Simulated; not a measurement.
# NaBiCs2Br6, a composed functional: a self-consistent calculation at fixed positions

Program: an electronic-structure code (development build), plane waves with its own PAW datasets. The cell is a known structure type with other elements put in, then strained and with its atoms displaced. It was generated, and needn't be a real material.

## Input

Lengths are in Å, energies in eV and positions fractional. Keys for the starting density, mixing and convergence are left out.

```yaml
crystal:
  lattice:
    - [0.084026, 5.557359, 5.672735]
    - [5.810374, 0.035309, 5.721452]
    - [5.752168, 5.54787, 0.093515]
  atoms:
    - { symbol: Na, position: [0.057155, 0.020032, 0.98814] }
    - { symbol: Bi, position: [0.489708, 0.457101, 0.485851] }
    - { symbol: Cs, position: [0.242339, 0.199667, 0.270043] }
    - { symbol: Cs, position: [0.706316, 0.759118, 0.762418] }
    - { symbol: Br, position: [0.76648, 0.260117, 0.260677] }
    - { symbol: Br, position: [0.23244, 0.79663, 0.240332] }
    - { symbol: Br, position: [0.224422, 0.730857, 0.788842] }
    - { symbol: Br, position: [0.715107, 0.233401, 0.765593] }
    - { symbol: Br, position: [0.264227, 0.238107, 0.729275] }
    - { symbol: Br, position: [0.682983, 0.806287, 0.262345] }
kpoints:
  mp_grid: { grid: [3, 3, 3], shift: [0.5, 0.0, 0.0] }
magnetization:
  spin_polarized: false
scf:
  occupations: { method: fermi_dirac }
  lower_state_search: "off"
hamiltonian:
  pseudopotentials: { kind: paw }
  xc: { exchange: r2scan, correlation: pbe }
basis:
  ecutwfc: 500
```

## Result

- Free energy: -42037.2176 eV per cell, -4203.7218 eV per atom (its zero depends on the PAW datasets)
- Energy extrapolated to zero smearing: -42037.2176 eV per cell
- Valence electrons: 84
- k-points at the start of the run: 14
- Spin: not polarised

Electrons near each atom are the smooth valence density's integral over a sphere (radii in Å: Na 1.40, Bi 1.40, Cs 1.40, Br 1.40). The spheres may overlap, only waves up to 11 Å⁻¹ are summed, and the values aren't ionic charges.

| Atom | Electrons |
|---|---|
| Na 1 | 8.50 |
| Bi 2 | 12.69 |
| Cs 3 | 6.70 |
| Cs 4 | 6.68 |
| Br 5 | 6.24 |
| Br 6 | 6.21 |
| Br 7 | 6.11 |
| Br 8 | 6.12 |
| Br 9 | 6.27 |
| Br 10 | 6.12 |

Long-wave Fourier components of the smooth valence density, as its integral over the cell times exp(-iG·r), in electrons:

| h k l | d, Å | Re | Im |
|---|---|---|---|
| 1 1 1 | 6.593 | -7.61 | -7.96 |
| 0 1 0 | 6.537 | 2.28 | -4.20 |
| 1 0 0 | 6.466 | -8.43 | -4.51 |
| 0 0 1 | 6.451 | -3.90 | -0.67 |
| 0 1 1 | 5.738 | 17.2 | 2.38 |
| 1 1 0 | 5.649 | 16.7 | -2.29 |
| 1 0 1 | 5.535 | 17.7 | -2.12 |
| 1 2 1 | 4.077 | 13.9 | 6.55 |
| 1 1 2 | 3.992 | 16.2 | 5.78 |
| 1 0 -1 | 3.976 | 17.5 | -2.10 |
| 1 -1 0 | 3.975 | 16.0 | -3.35 |
| 2 1 1 | 3.969 | 14.4 | -1.53 |
| 0 1 -1 | 3.938 | 17.0 | 6.01 |
| 1 2 2 | 3.474 | 3.11 | -9.45 |

This state isn't known to be the ground state.
